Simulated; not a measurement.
# YbSe, a composed functional: a self-consistent calculation at fixed positions

Program: an electronic-structure code (development build), plane waves with its own PAW datasets. The cell matches entry 1010894 of the Crystallography Open Database, at 0.972 times its volume per atom.

## Input

Lengths are in Å, energies in eV and positions fractional. Keys for the starting density, mixing and convergence are left out.

```yaml
crystal:
  lattice:
    - [0.0, 2.90622662, 2.90622662]
    - [2.90622662, 0.0, 2.90622662]
    - [2.90622662, 2.90622662, 0.0]
  atoms:
    - { symbol: Yb, position: [0.0, 0.0, 0.0] }
    - { symbol: Se, position: [0.5, 0.5, 0.5] }
kpoints:
  mp_grid: { grid: [3, 3, 3], shift: [0, 0, 0] }
magnetization:
  spin_polarized: false
scf:
  occupations: { method: fermi_dirac }
hamiltonian:
  pseudopotentials: { kind: paw }
  xc: { preset: r2scan0, exx: 0.131 }
basis:
  ecutwfc: 500
```

## Result

The hybrid ran on the mesh above. Its free energy and density were then corrected to a 5×5×5 mesh, by adding the change that an r2SCAN run showed between the two meshes.

- Free energy: -19285.2959 eV per cell, -9642.6479 eV per atom (its zero depends on the PAW datasets)
- Valence electrons: 40
- k-points at the start of the run: 4
- Spin: not polarised

Electrons near each atom are the smooth valence density's integral over a sphere (radii in Å: Yb 1.40, Se 1.40). The spheres may overlap, only waves up to 11 Å⁻¹ are summed, and the values aren't ionic charges.

| Atom | Electrons |
|---|---|
| Yb 1 | 22.09 |
| Se 2 | 15.21 |

Long-wave Fourier components of the smooth valence density, as its integral over the cell times exp(-iG·r), in electrons:

| h k l | d, Å | Re | Im |
|---|---|---|---|
| 0 0 1 | 3.356 | 5.83 | 0.00 |
| 0 1 0 | 3.356 | 5.83 | 0.00 |
| 1 0 0 | 3.356 | 5.83 | 0.00 |
| 1 1 1 | 3.356 | 5.83 | 0.00 |
| 0 1 1 | 2.906 | 27.0 | 0.00 |
| 1 0 1 | 2.906 | 27.0 | 0.00 |
| 1 1 0 | 2.906 | 27.0 | 0.00 |
| 0 1 -1 | 2.055 | 20.3 | 0.00 |
| 1 0 -1 | 2.055 | 20.3 | 0.00 |
| 1 1 2 | 2.055 | 20.3 | 0.00 |
| 1 2 1 | 2.055 | 20.3 | 0.00 |
| 1 -1 0 | 2.055 | 20.3 | 0.00 |
| 2 1 1 | 2.055 | 20.3 | 0.00 |
| 0 1 2 | 1.752 | 3.59 | 0.00 |

This state isn't known to be the ground state.
